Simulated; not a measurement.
# S2O8Mn2, PBE: a self-consistent calculation at fixed positions

Program: an electronic-structure code (development build), plane waves with its own PAW datasets. The cell is strained, with displaced atoms. It was generated, and needn't be a real material.

## Input

Lengths are in Å, energies in eV and positions fractional. Keys for the starting density, mixing and convergence are left out.

```yaml
crystal:
  lattice:
    - [2.73076, 4.087411, 0.05034]
    - [2.65309, -4.036567, 0.022131]
    - [-0.094225, -0.024009, -6.710959]
  atoms:
    - { symbol: S, position: [0.3486, 0.653832, 0.752598] }
    - { symbol: S, position: [0.6464, 0.344375, 0.249067] }
    - { symbol: O, position: [0.251239, 0.750918, 0.944123] }
    - { symbol: O, position: [0.752763, 0.245281, 0.440501] }
    - { symbol: O, position: [0.757646, 0.252966, 0.056534] }
    - { symbol: O, position: [0.242414, 0.747641, 0.555684] }
    - { symbol: Mn, position: [0.004343, 0.001814, 0.997367] }
    - { symbol: Mn, position: [0.99243, 0.994306, 0.499938] }
    - { symbol: O, position: [0.714491, 0.772899, 0.749551] }
    - { symbol: O, position: [0.286093, 0.218989, 0.245585] }
    - { symbol: O, position: [0.777152, 0.723493, 0.24372] }
    - { symbol: O, position: [0.218853, 0.281802, 0.753163] }
kpoints:
  mp_grid: { grid: [4, 4, 3], shift: [0.5, 0.0, 0.0] }
magnetization:
  spin_polarized: false
scf:
  occupations: { method: fermi_dirac }
  lower_state_search: "off"
hamiltonian:
  pseudopotentials: { kind: paw }
  xc: pbe
basis:
  ecutwfc: 420
```

## Result

- Free energy: -14131.9177 eV per cell, -1177.6598 eV per atom (its zero depends on the PAW datasets)
- Energy extrapolated to zero smearing: -14131.6739 eV per cell
- Valence electrons: 90
- k-points at the start of the run: 24
- Spin: not polarised

Electrons near each atom are the smooth valence density's integral over a sphere (radii in Å: S 1.32, O 0.95, Mn 1.40). The spheres may overlap, only waves up to 11 Å⁻¹ are summed, and the values aren't ionic charges.

| Atom | Electrons |
|---|---|
| S 1 | 8.19 |
| S 2 | 8.15 |
| O 3 | 5.85 |
| O 4 | 5.84 |
| O 5 | 5.82 |
| O 6 | 5.81 |
| Mn 7 | 14.39 |
| Mn 8 | 14.36 |
| O 9 | 5.70 |
| O 10 | 5.72 |
| O 11 | 5.68 |
| O 12 | 5.71 |

Long-wave Fourier components of the smooth valence density, as its integral over the cell times exp(-iG·r), in electrons:

| h k l | d, Å | Re | Im |
|---|---|---|---|
| 0 0 1 | 6.709 | 0.62 | 0.07 |
| 1 0 0 | 4.526 | 20.4 | 0.23 |
| 0 1 0 | 4.448 | 20.3 | 0.35 |
| 1 -1 0 | 4.061 | 20.0 | 0.18 |
| 1 0 -1 | 3.799 | -12.2 | -1.27 |
| 0 1 -1 | 3.740 | 11.7 | -0.33 |
| 1 0 1 | 3.706 | 11.7 | -0.55 |
| 0 1 1 | 3.675 | -12.0 | -0.90 |
| 1 -1 -1 | 3.485 | 12.4 | -0.55 |
| 1 -1 1 | 3.464 | -11.7 | -0.02 |
| 0 0 2 | 3.354 | 12.1 | 0.09 |
| 1 0 -2 | 2.730 | 22.1 | -0.04 |
| 0 1 -2 | 2.703 | 21.3 | -0.12 |
| 1 1 0 | 2.691 | 22.7 | 0.33 |

This state isn't known to be the ground state.
